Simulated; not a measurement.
# O4Ni2Na2, PBE +U: a self-consistent calculation at fixed positions

Program: an electronic-structure code (development build), plane waves with its own PAW datasets. The cell matches entry 4124638 of the Crystallography Open Database, at 1.002 times its volume per atom.

## Input

Lengths are in Å, energies in eV and positions fractional. Keys for the starting density, mixing and convergence are left out.

```yaml
crystal:
  lattice:
    - [4.62562714, 1.43091787, -5.23936082]
    - [2.66671058, -1.43091787, 0.0]
    - [0.70779402, 1.43091787, 5.23936082]
  atoms:
    - { symbol: O, position: [0.2415, 0.278, 0.0365] }
    - { symbol: O, position: [0.7415, 0.278, 0.5365] }
    - { symbol: O, position: [0.2585, 0.722, 0.4635] }
    - { symbol: O, position: [0.7585, 0.722, 0.9635] }
    - { symbol: Ni, position: [0.0, 0.0, 0.0] }
    - { symbol: Ni, position: [0.5, 0.0, 0.5] }
    - { symbol: Na, position: [0.0, 0.5, 0.5] }
    - { symbol: Na, position: [0.5, 0.5, 0.0] }
kpoints:
  mp_grid: { grid: [4, 7, 4], shift: [0.0, 0.0, 0.0] }
magnetization:
  spin_polarized: true
scf:
  occupations: { method: gaussian, width: 0.0211 }
hamiltonian:
  pseudopotentials: { kind: paw }
  xc: pbe
  hubbard:
    projectors: all-electron-ortho-atomic
    sites: [{ species: Ni, l: d, u_eff: 5.99 }]
basis:
  ecutwfc: 420
```

## Result

- Free energy: -16916.6681 eV per cell, -2114.5835 eV per atom (its zero depends on the PAW datasets)
- Energy extrapolated to zero smearing: -16916.6680 eV per cell
- Valence electrons: 78
- k-points at the start of the run: 58
- Spin: collinear
- Total spin moment of the cell: about 2.0 μB

Electrons near each atom are the smooth valence density's integral over a sphere (radii in Å: O 0.95, Ni 1.38, Na 1.40). The spheres may overlap, only waves up to 11 Å⁻¹ are summed, and the values aren't ionic charges. The spin moments are the program's own, from other spheres that don't overlap.

| Atom | Electrons | Spin moment, μB |
|---|---|---|
| O 1 | 5.65 | -0.12 |
| O 2 | 5.65 | -0.12 |
| O 3 | 5.65 | -0.12 |
| O 4 | 5.65 | -0.12 |
| Ni 5 | 18.04 | 1.20 |
| Ni 6 | 18.04 | 1.20 |
| Na 7 | 8.64 | 0.00 |
| Na 8 | 8.64 | 0.00 |

Long-wave Fourier components of the smooth valence density, as its integral over the cell times exp(-iG·r), in electrons:

| h k l | d, Å | Re | Im |
|---|---|---|---|
| 1 0 -1 | 5.239 | 22.4 | 0.00 |
| 2 1 0 | 2.643 | 13.7 | 0.00 |
| 2 0 -2 | 2.620 | 23.8 | 0.00 |
| 1 1 1 | 2.498 | 22.0 | 0.00 |
| 1 0 1 | 2.483 | 9.36 | 0.00 |
| 0 1 0 | 2.483 | 9.36 | 0.00 |
| 1 1 -1 | 2.412 | 21.0 | 0.00 |
| 2 0 0 | 2.412 | 21.0 | 0.00 |
| 3 1 -1 | 2.242 | 47.7 | 0.00 |
| 0 0 2 | 2.107 | 44.5 | 0.00 |
| 1 -1 -1 | 2.107 | 44.5 | 0.00 |
| 0 1 2 | 1.999 | 3.18 | 0.00 |
| 2 1 -2 | 1.983 | 5.76 | 0.00 |
| 3 0 -1 | 1.983 | 5.75 | 0.00 |

This state isn't known to be the ground state.
